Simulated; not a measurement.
# Au2O2Cs6, a composed functional: a self-consistent calculation at fixed positions

Program: an electronic-structure code (development build), plane waves with its own PAW datasets. The cell matches entry 1510109 of the Crystallography Open Database, at 1.030 times its volume per atom.

## Input

Lengths are in Å, energies in eV and positions fractional. Keys for the starting density, mixing and convergence are left out.

```yaml
crystal:
  lattice:
    - [7.90634, 0.0, 0.0]
    - [-3.95317, 6.847092, 0.0]
    - [0.0, 0.0, 7.128833]
  atoms:
    - { symbol: Au, position: [0.6667, 0.3333, 0.25] }
    - { symbol: Au, position: [0.3334, 0.6667, 0.75] }
    - { symbol: O, position: [0.0, 0.0, 0.0] }
    - { symbol: O, position: [0.0, 0.0, 0.5] }
    - { symbol: Cs, position: [0.1598, 0.3196, 0.25] }
    - { symbol: Cs, position: [0.8402, 0.1598, 0.75] }
    - { symbol: Cs, position: [0.6804, 0.8402, 0.25] }
    - { symbol: Cs, position: [0.8402, 0.6804, 0.75] }
    - { symbol: Cs, position: [0.1598, 0.8402, 0.25] }
    - { symbol: Cs, position: [0.3196, 0.1598, 0.75] }
kpoints:
  mp_grid: { grid: [3, 3, 3], shift: [0.0, 0.0, 0.0] }
magnetization:
  spin_polarized: false
scf:
  occupations: { method: fermi_dirac, width: 0.0129 }
  lower_state_search: "off"
hamiltonian:
  pseudopotentials: { kind: paw }
  xc: { exchange: r2scan, correlation: pbesol }
basis:
  ecutwfc: 500
```

## Result

- Free energy: -61673.5954 eV per cell, -6167.3595 eV per atom (its zero depends on the PAW datasets)
- Energy extrapolated to zero smearing: -61673.5954 eV per cell
- Valence electrons: 104
- k-points at the start of the run: 8
- Spin: not polarised

Electrons near each atom are the smooth valence density's integral over a sphere (radii in Å: Au 1.40, O 0.95, Cs 1.40). The spheres may overlap, only waves up to 11 Å⁻¹ are summed, and the values aren't ionic charges.

| Atom | Electrons |
|---|---|
| Au 1 | 17.78 |
| Au 2 | 17.78 |
| O 3 | 5.60 |
| O 4 | 5.60 |
| Cs 5 | 6.71 |
| Cs 6 | 6.71 |
| Cs 7 | 6.71 |
| Cs 8 | 6.71 |
| Cs 9 | 6.71 |
| Cs 10 | 6.71 |

Long-wave Fourier components of the smooth valence density, as its integral over the cell times exp(-iG·r), in electrons:

| h k l | d, Å | Re | Im |
|---|---|---|---|
| 0 1 0 | 6.847 | 3.92 | 0.00 |
| 1 0 0 | 6.847 | 3.91 | 0.01 |
| 1 -1 0 | 6.847 | 3.91 | 0.01 |
| 0 1 1 | 4.938 | -18.6 | 0.00 |
| 0 1 -1 | 4.938 | 18.6 | 0.00 |
| 1 0 1 | 4.938 | 18.6 | -0.01 |
| 1 0 -1 | 4.938 | -18.6 | 0.01 |
| 1 -1 1 | 4.938 | -18.6 | 0.01 |
| 1 -1 -1 | 4.938 | 18.6 | -0.01 |
| 1 1 0 | 3.953 | 30.7 | -0.01 |
| 1 -2 0 | 3.953 | 30.7 | -0.01 |
| 2 -1 0 | 3.953 | 30.7 | -0.02 |
| 0 0 2 | 3.564 | -40.8 | 0.00 |
| 0 2 0 | 3.424 | -14.3 | 0.00 |

This state isn't known to be the ground state.
